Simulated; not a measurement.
# SnH6K2O6, a composed functional: a self-consistent calculation at fixed positions

Program: an electronic-structure code (development build), plane waves with its own PAW datasets. The cell is a known structure type with other elements put in, at an estimated volume, with no exact symmetry. It was generated, and needn't be a real material.

## Input

Lengths are in Å, energies in eV and positions fractional. Keys for the starting density, mixing and convergence are left out.

```yaml
crystal:
  lattice:
    - [3.2305036, 1.90479267, 4.20045337]
    - [-3.19136266, 1.92486096, 4.16160893]
    - [0.03695036, -3.70413485, 4.12553421]
  atoms:
    - { symbol: Sn, position: [0.999447, 0.002023, 0.012017] }
    - { symbol: H, position: [0.23658, 0.354967, 0.800892] }
    - { symbol: H, position: [0.809702, 0.242722, 0.351778] }
    - { symbol: H, position: [0.358707, 0.798663, 0.236435] }
    - { symbol: H, position: [0.763685, 0.647514, 0.194064] }
    - { symbol: H, position: [0.202743, 0.767847, 0.630407] }
    - { symbol: H, position: [0.643268, 0.203142, 0.762565] }
    - { symbol: K, position: [0.280768, 0.30189, 0.284322] }
    - { symbol: K, position: [0.702724, 0.717432, 0.718482] }
    - { symbol: O, position: [0.29596, 0.1753, 0.787068] }
    - { symbol: O, position: [0.795984, 0.290264, 0.172466] }
    - { symbol: O, position: [0.171321, 0.804433, 0.28962] }
    - { symbol: O, position: [0.68882, 0.826022, 0.209452] }
    - { symbol: O, position: [0.208025, 0.701767, 0.816493] }
    - { symbol: O, position: [0.819117, 0.207998, 0.689151] }
kpoints:
  mp_grid: { grid: [4, 4, 4], shift: [0.0, 0.5, 0.0] }
magnetization:
  spin_polarized: false
scf:
  occupations: { method: fermi_dirac }
  lower_state_search: "off"
hamiltonian:
  pseudopotentials: { kind: paw }
  xc: { exchange: rpbe, correlation: pbe }
basis:
  ecutwfc: 420
```

## Result

- Free energy: -12631.8637 eV per cell, -842.1242 eV per atom (its zero depends on the PAW datasets)
- Energy extrapolated to zero smearing: -12631.8637 eV per cell
- Valence electrons: 74
- k-points at the start of the run: 32
- Spin: not polarised

Electrons near each atom are the smooth valence density's integral over a sphere (radii in Å: Sn 1.40, H 0.66, K 1.40, O 0.95). The spheres may overlap, only waves up to 11 Å⁻¹ are summed, and the values aren't ionic charges.

| Atom | Electrons |
|---|---|
| Sn 1 | 13.01 |
| H 2 | 1.09 |
| H 3 | 1.08 |
| H 4 | 1.01 |
| H 5 | 1.10 |
| H 6 | 1.03 |
| H 7 | 1.14 |
| K 8 | 7.88 |
| K 9 | 7.88 |
| O 10 | 5.90 |
| O 11 | 5.96 |
| O 12 | 5.94 |
| O 13 | 5.88 |
| O 14 | 5.87 |
| O 15 | 5.89 |

Long-wave Fourier components of the smooth valence density, as its integral over the cell times exp(-iG·r), in electrons:

| h k l | d, Å | Re | Im |
|---|---|---|---|
| 1 0 0 | 5.118 | 11.6 | -0.20 |
| 0 1 0 | 5.101 | 12.3 | -0.16 |
| 0 0 1 | 5.085 | 11.8 | -0.78 |
| 1 1 0 | 4.218 | 8.72 | -0.53 |
| 1 0 1 | 4.166 | 8.18 | -1.45 |
| 1 1 1 | 4.162 | 11.4 | -1.17 |
| 0 1 1 | 4.110 | 8.03 | -0.41 |
| 0 1 -1 | 3.244 | 8.50 | 0.99 |
| 1 0 -1 | 3.226 | 8.26 | 1.15 |
| 1 -1 0 | 3.211 | 8.23 | 1.58 |
| 1 1 -1 | 2.752 | 5.47 | 0.56 |
| 2 1 1 | 2.746 | 4.37 | -1.71 |
| 1 -1 1 | 2.728 | 6.44 | -0.60 |
| 1 2 1 | 2.724 | 3.86 | -1.94 |

This state isn't known to be the ground state.
